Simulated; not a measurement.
# Bi4Th2, r2SCAN: a self-consistent calculation at fixed positions

Program: an electronic-structure code (development build), plane waves with its own PAW datasets. The cell is disordered. It was generated, and needn't be a real material.

## Input

Lengths are in Å, energies in eV and positions fractional. Keys for the starting density, mixing and convergence are left out.

```yaml
crystal:
  lattice:
    - [6.036949, 0.54195, 1.241344]
    - [-1.117973, 5.368202, 0.5202]
    - [0.083664, -0.088386, 6.104125]
  atoms:
    - { symbol: Bi, position: [0.74528, 0.415448, 0.066042] }
    - { symbol: Bi, position: [0.460382, 0.96121, 0.300844] }
    - { symbol: Bi, position: [0.759143, 0.939435, 0.621041] }
    - { symbol: Bi, position: [0.395282, 0.531786, 0.814327] }
    - { symbol: Th, position: [0.063775, 0.953341, 0.008688] }
    - { symbol: Th, position: [0.131724, 0.426012, 0.398113] }
kpoints:
  mp_grid: { grid: [3, 4, 3], shift: [0.0, 0.0, 0.0] }
magnetization:
  spin_polarized: false
scf:
  occupations: { method: fermi_dirac, width: 0.0219 }
  lower_state_search: "off"
hamiltonian:
  pseudopotentials: { kind: paw }
  xc: r2scan
basis:
  ecutwfc: 500
```

## Result

- Free energy: -76133.5403 eV per cell, -12688.9234 eV per atom (its zero depends on the PAW datasets)
- Energy extrapolated to zero smearing: -76133.5372 eV per cell
- Valence electrons: 84
- k-points at the start of the run: 19
- Spin: not polarised

Electrons near each atom are the smooth valence density's integral over a sphere (radii in Å: Bi 1.40, Th 1.40). The spheres may overlap, only waves up to 11 Å⁻¹ are summed, and the values aren't ionic charges.

| Atom | Electrons |
|---|---|
| Bi 1 | 12.94 |
| Bi 2 | 12.95 |
| Bi 3 | 12.92 |
| Bi 4 | 12.95 |
| Th 5 | 8.46 |
| Th 6 | 8.44 |

Long-wave Fourier components of the smooth valence density, as the integral over the cell of the density times exp(-iG·r), in electrons:

| h k l | d, Å | Re | Im |
|---|---|---|---|
| 1 0 0 | 6.007 | -7.81 | 4.49 |
| 0 0 1 | 5.936 | 5.07 | -2.47 |
| 0 1 0 | 5.456 | 1.20 | 2.39 |
| 1 0 1 | 4.785 | -0.97 | 1.19 |
| 1 -1 0 | 4.287 | -1.04 | 10.4 |
| 0 1 1 | 4.234 | -18.2 | -9.39 |
| 0 1 -1 | 3.830 | -6.51 | 2.02 |
| 1 1 0 | 3.829 | 2.68 | 2.17 |
| 1 0 -1 | 3.820 | 3.67 | 1.62 |
| 1 -1 1 | 3.615 | -9.81 | 1.76 |
| 1 1 1 | 3.581 | 5.01 | 1.45 |
| 1 -1 -1 | 3.351 | 15.3 | -35.2 |
| 2 0 0 | 3.003 | -4.57 | 5.44 |
| 0 0 2 | 2.968 | -1.37 | -0.23 |

This state isn't known to be the ground state.
